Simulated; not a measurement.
# Sr2Zn4, a composed functional: a self-consistent calculation at fixed positions

Program: an electronic-structure code (development build), plane waves with its own PAW datasets. The cell is strained, with displaced atoms. It was generated, and needn't be a real material.

## Input

Lengths are in Å, energies in eV and positions fractional. Keys for the starting density, mixing and convergence are left out.

```yaml
crystal:
  lattice:
    - [-2.389498, 4.048212, 4.245796]
    - [4.690885, 0.03861, -0.092334]
    - [2.452475, 3.796031, -3.955934]
  atoms:
    - { symbol: Sr, position: [0.269661, 0.019753, 0.188551] }
    - { symbol: Sr, position: [0.699557, 0.955967, 0.773783] }
    - { symbol: Zn, position: [0.247507, 0.266872, 0.594513] }
    - { symbol: Zn, position: [0.879491, 0.332366, 0.212925] }
    - { symbol: Zn, position: [0.719534, 0.659279, 0.409944] }
    - { symbol: Zn, position: [0.110953, 0.674932, 0.792033] }
kpoints:
  mp_grid: { grid: [3, 5, 4], shift: [0.5, 0.0, 0.5] }
magnetization:
  spin_polarized: false
scf:
  occupations: { method: fermi_dirac }
  lower_state_search: "off"
hamiltonian:
  pseudopotentials: { kind: paw }
  xc: { exchange: { rpw86: 0.31, rpbe: 0.69 }, correlation: pbesol }
basis:
  ecutwfc: 420
```

## Result

- Free energy: -20486.3999 eV per cell, -3414.4000 eV per atom (its zero depends on the PAW datasets)
- Energy extrapolated to zero smearing: -20486.3296 eV per cell
- Valence electrons: 68
- k-points at the start of the run: 30
- Spin: not polarised

Electrons near each atom are the smooth valence density's integral over a sphere (radii in Å: Sr 1.40, Zn 1.40). The spheres may overlap, only waves up to 11 Å⁻¹ are summed, and the values aren't ionic charges.

| Atom | Electrons |
|---|---|
| Sr 1 | 8.03 |
| Sr 2 | 8.05 |
| Zn 3 | 11.20 |
| Zn 4 | 11.17 |
| Zn 5 | 11.13 |
| Zn 6 | 11.24 |

Long-wave Fourier components of the smooth valence density, as its integral over the cell times exp(-iG·r), in electrons:

| h k l | d, Å | Re | Im |
|---|---|---|---|
| 1 0 0 | 5.843 | 10.9 | -0.04 |
| 0 0 1 | 5.430 | -8.66 | 0.65 |
| 1 -1 -1 | 4.127 | -12.2 | -0.43 |
| 0 1 1 | 4.055 | -2.96 | 4.25 |
| 1 0 -1 | 4.044 | -7.13 | -1.74 |
| 1 -1 0 | 3.990 | 0.16 | -3.38 |
| 0 1 0 | 3.989 | -3.52 | -0.36 |
| 1 0 1 | 3.914 | 16.1 | -1.28 |
| 2 -1 -1 | 2.946 | -13.5 | 0.34 |
| 2 0 0 | 2.921 | -22.1 | -4.82 |
| 2 -1 0 | 2.870 | -21.0 | -2.33 |
| 1 1 0 | 2.869 | -13.8 | -5.53 |
| 1 1 1 | 2.869 | -14.5 | 0.44 |
| 1 -1 -2 | 2.858 | 17.9 | -0.32 |

This state isn't known to be the ground state.
